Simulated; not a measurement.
# Se4CrZr2, r2SCAN: a self-consistent calculation at fixed positions

Program: an electronic-structure code (development build), plane waves with its own PAW datasets. The cell is a known structure type with other elements put in, at an estimated volume. It was generated, and needn't be a real material.

## Input

Lengths are in Å, energies in eV and positions fractional. Keys for the starting density, mixing and convergence are left out.

```yaml
crystal:
  lattice:
    - [0.0, 3.544642, 0.0]
    - [4.04689, -1.772321, 5.595199]
    - [3.096364, 0.0, -5.595199]
  atoms:
    - { symbol: Se, position: [0.6353, 0.2706, 0.9746] }
    - { symbol: Se, position: [0.3647, 0.7294, 0.0254] }
    - { symbol: Cr, position: [0.0, 0.0, 0.0] }
    - { symbol: Se, position: [0.899, 0.798, 0.554] }
    - { symbol: Se, position: [0.101, 0.202, 0.446] }
    - { symbol: Zr, position: [0.2575, 0.515, 0.32] }
    - { symbol: Zr, position: [0.7425, 0.485, 0.68] }
kpoints:
  mp_grid: { grid: [5, 3, 3], shift: [0.5, 0.0, 0.0] }
magnetization:
  spin_polarized: false
scf:
  occupations: { method: fermi_dirac }
  lower_state_search: "off"
hamiltonian:
  pseudopotentials: { kind: paw }
  xc: r2scan
basis:
  ecutwfc: 500
```

## Result

- Free energy: -33691.8560 eV per cell, -4813.1223 eV per atom (its zero depends on the PAW datasets)
- Energy extrapolated to zero smearing: -33691.7390 eV per cell
- Valence electrons: 102
- k-points at the start of the run: 23
- Spin: not polarised

Electrons near each atom are the smooth valence density's integral over a sphere (radii in Å: Se 1.40, Cr 1.40, Zr 1.40). The spheres may overlap, only waves up to 11 Å⁻¹ are summed, and the values aren't ionic charges.

| Atom | Electrons |
|---|---|
| Se 1 | 15.20 |
| Se 2 | 15.20 |
| Cr 3 | 13.16 |
| Se 4 | 15.32 |
| Se 5 | 15.32 |
| Zr 6 | 10.20 |
| Zr 7 | 10.20 |

Long-wave Fourier components of the smooth valence density, as its integral over the cell times exp(-iG·r), in electrons:

| h k l | d, Å | Re | Im |
|---|---|---|---|
| 0 1 0 | 6.250 | -2.29 | 0.00 |
| 0 0 1 | 5.788 | 5.29 | 0.00 |
| 0 1 -1 | 5.595 | 11.7 | 0.00 |
| 0 1 1 | 3.559 | 3.85 | 0.00 |
| 0 2 -1 | 3.425 | 7.82 | 0.00 |
| 1 0 0 | 3.410 | 12.8 | 0.00 |
| 1 -1 0 | 3.410 | 12.8 | 0.00 |
| 0 1 -2 | 3.195 | 0.33 | 0.00 |
| 0 2 0 | 3.125 | -18.5 | 0.00 |
| 1 0 -1 | 3.100 | -3.51 | 0.00 |
| 1 -1 1 | 3.100 | -3.51 | 0.00 |
| 0 0 2 | 2.894 | 38.7 | 0.00 |
| 1 0 1 | 2.800 | -36.5 | 0.00 |
| 1 -1 -1 | 2.800 | -36.5 | 0.00 |

This state isn't known to be the ground state.
